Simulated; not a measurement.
# TbPb3, a composed functional: a self-consistent calculation at fixed positions

Program: an electronic-structure code (development build), plane waves with its own PAW datasets. The cell is a known structure type with other elements put in, at an estimated volume. It was generated, and needn't be a real material.

## Input

Lengths are in Å, energies in eV and positions fractional. Keys for the starting density, mixing and convergence are left out.

```yaml
crystal:
  lattice:
    - [4.850894, 0.0, 0.0]
    - [0.0, 4.850894, 0.0]
    - [0.0, 0.0, 4.850894]
  atoms:
    - { symbol: Tb, position: [0.0, 0.0, 0.0] }
    - { symbol: Pb, position: [0.0, 0.5, 0.5] }
    - { symbol: Pb, position: [0.5, 0.0, 0.5] }
    - { symbol: Pb, position: [0.5, 0.5, 0.0] }
kpoints:
  mp_grid: { grid: [4, 4, 4], shift: [0.0, 0.0, 0.0] }
magnetization:
  spin_polarized: false
scf:
  occupations: { method: fermi_dirac, width: 0.0246 }
  lower_state_search: standard
hamiltonian:
  pseudopotentials: { kind: paw }
  xc: { exchange: r2scan, correlation: pbesol }
basis:
  ecutwfc: 500
```

## Result

- Free energy: -45770.6870 eV per cell, -11442.6718 eV per atom (its zero depends on the PAW datasets)
- Energy extrapolated to zero smearing: -45770.6845 eV per cell
- Valence electrons: 61
- k-points at the start of the run: 36 (the crystal's symmetry wasn't imposed)
- Spin: not polarised

Electrons near each atom are the smooth valence density's integral over a sphere (radii in Å: Tb 1.40, Pb 1.40). The spheres may overlap, only waves up to 11 Å⁻¹ are summed, and the values aren't ionic charges.

| Atom | Electrons |
|---|---|
| Tb 1 | 16.74 |
| Pb 2 | 12.07 |
| Pb 3 | 12.07 |
| Pb 4 | 12.07 |

Long-wave Fourier components of the smooth valence density, as its integral over the cell times exp(-iG·r), in electrons:

| h k l | d, Å | Re | Im |
|---|---|---|---|
| 0 0 1 | 4.851 | 4.44 | 0.00 |
| 0 1 0 | 4.851 | 4.44 | 0.00 |
| 1 0 0 | 4.851 | 4.44 | 0.00 |
| 0 1 1 | 3.430 | 4.09 | 0.00 |
| 0 1 -1 | 3.430 | 4.09 | 0.00 |
| 1 0 1 | 3.430 | 4.09 | 0.00 |
| 1 0 -1 | 3.430 | 4.09 | 0.00 |
| 1 1 0 | 3.430 | 4.09 | 0.00 |
| 1 -1 0 | 3.430 | 4.09 | 0.00 |
| 1 1 1 | 2.801 | 31.8 | 0.00 |
| 1 1 -1 | 2.801 | 31.8 | 0.00 |
| 1 -1 1 | 2.801 | 31.8 | 0.00 |
| 1 -1 -1 | 2.801 | 31.8 | 0.00 |
| 0 0 2 | 2.425 | 26.9 | 0.00 |

This state isn't known to be the ground state.
